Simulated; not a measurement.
# Pb2Sb2O4Cd2, a composed functional: a self-consistent calculation at fixed positions

Program: an electronic-structure code (development build), plane waves with its own PAW datasets. The cell is a known structure type with other elements put in, then strained and with its atoms displaced. It was generated, and needn't be a real material.

## Input

Lengths are in Å, energies in eV and positions fractional. Keys for the starting density, mixing and convergence are left out.

```yaml
crystal:
  lattice:
    - [5.405731, 0.026639, 0.014408]
    - [2.673756, -5.943885, 0.028754]
    - [-0.014009, 0.019176, -5.259896]
  atoms:
    - { symbol: Pb, position: [0.370735, 0.235684, 0.737939] }
    - { symbol: Pb, position: [0.628902, 0.760016, 0.248273] }
    - { symbol: Sb, position: [0.092691, 0.83557, 0.752973] }
    - { symbol: Sb, position: [0.923587, 0.146313, 0.251451] }
    - { symbol: O, position: [0.214535, 0.003094, 0.998688] }
    - { symbol: O, position: [0.777315, 0.999603, 0.504013] }
    - { symbol: O, position: [0.774981, 0.007831, 0.007969] }
    - { symbol: O, position: [0.199212, 0.996928, 0.479906] }
    - { symbol: Cd, position: [0.749212, 0.506371, 0.756253] }
    - { symbol: Cd, position: [0.255978, 0.494165, 0.237463] }
kpoints:
  mp_grid: { grid: [2, 2, 2], shift: [0, 0, 0] }
magnetization:
  spin_polarized: false
scf:
  occupations: { method: fermi_dirac }
hamiltonian:
  pseudopotentials: { kind: paw }
  xc:
    exchange: pbe
    correlation: pbe
    exx: [{ coeff: 0.218, omega: 0.547 }, { coeff: 0.096 }]
basis:
  ecutwfc: 420
```

## Result

The hybrid ran on the mesh above. Its free energy and density were then corrected to a 4×3×4 mesh, by adding the change that a PBE run showed between the two meshes.

- Free energy: -55569.8670 eV per cell, -5556.9867 eV per atom (its zero depends on the PAW datasets)
- Valence electrons: 122
- k-points at the start of the run: 8
- Spin: not polarised

Electrons near each atom are the smooth valence density's integral over a sphere (radii in Å: Pb 1.40, Sb 1.40, O 0.95, Cd 1.40). The spheres may overlap, only waves up to 11 Å⁻¹ are summed, and the values aren't ionic charges.

| Atom | Electrons |
|---|---|
| Pb 1 | 11.94 |
| Pb 2 | 11.95 |
| Sb 3 | 13.50 |
| Sb 4 | 14.03 |
| O 5 | 5.85 |
| O 6 | 5.81 |
| O 7 | 5.83 |
| O 8 | 5.91 |
| Cd 9 | 18.77 |
| Cd 10 | 18.78 |

Long-wave Fourier components of the smooth valence density, as its integral over the cell times exp(-iG·r), in electrons:

| h k l | d, Å | Re | Im |
|---|---|---|---|
| 0 1 0 | 5.957 | 2.41 | 0.61 |
| 0 0 1 | 5.260 | 1.48 | -0.80 |
| 1 0 0 | 4.941 | 9.59 | -0.76 |
| 1 1 0 | 4.904 | 9.06 | 0.15 |
| 0 1 -1 | 3.957 | -1.73 | 2.09 |
| 0 1 1 | 3.929 | -1.93 | -0.93 |
| 1 0 -1 | 3.605 | 7.19 | -0.11 |
| 1 1 -1 | 3.601 | -9.51 | 0.98 |
| 1 0 1 | 3.598 | -7.40 | -0.55 |
| 1 1 1 | 3.573 | 9.62 | -0.99 |
| 1 -1 0 | 3.216 | 17.2 | 0.04 |
| 1 2 0 | 3.186 | 17.6 | 0.54 |
| 0 2 0 | 2.978 | 23.3 | -1.69 |
| 1 -1 1 | 2.747 | 50.3 | -1.72 |

This state isn't known to be the ground state.
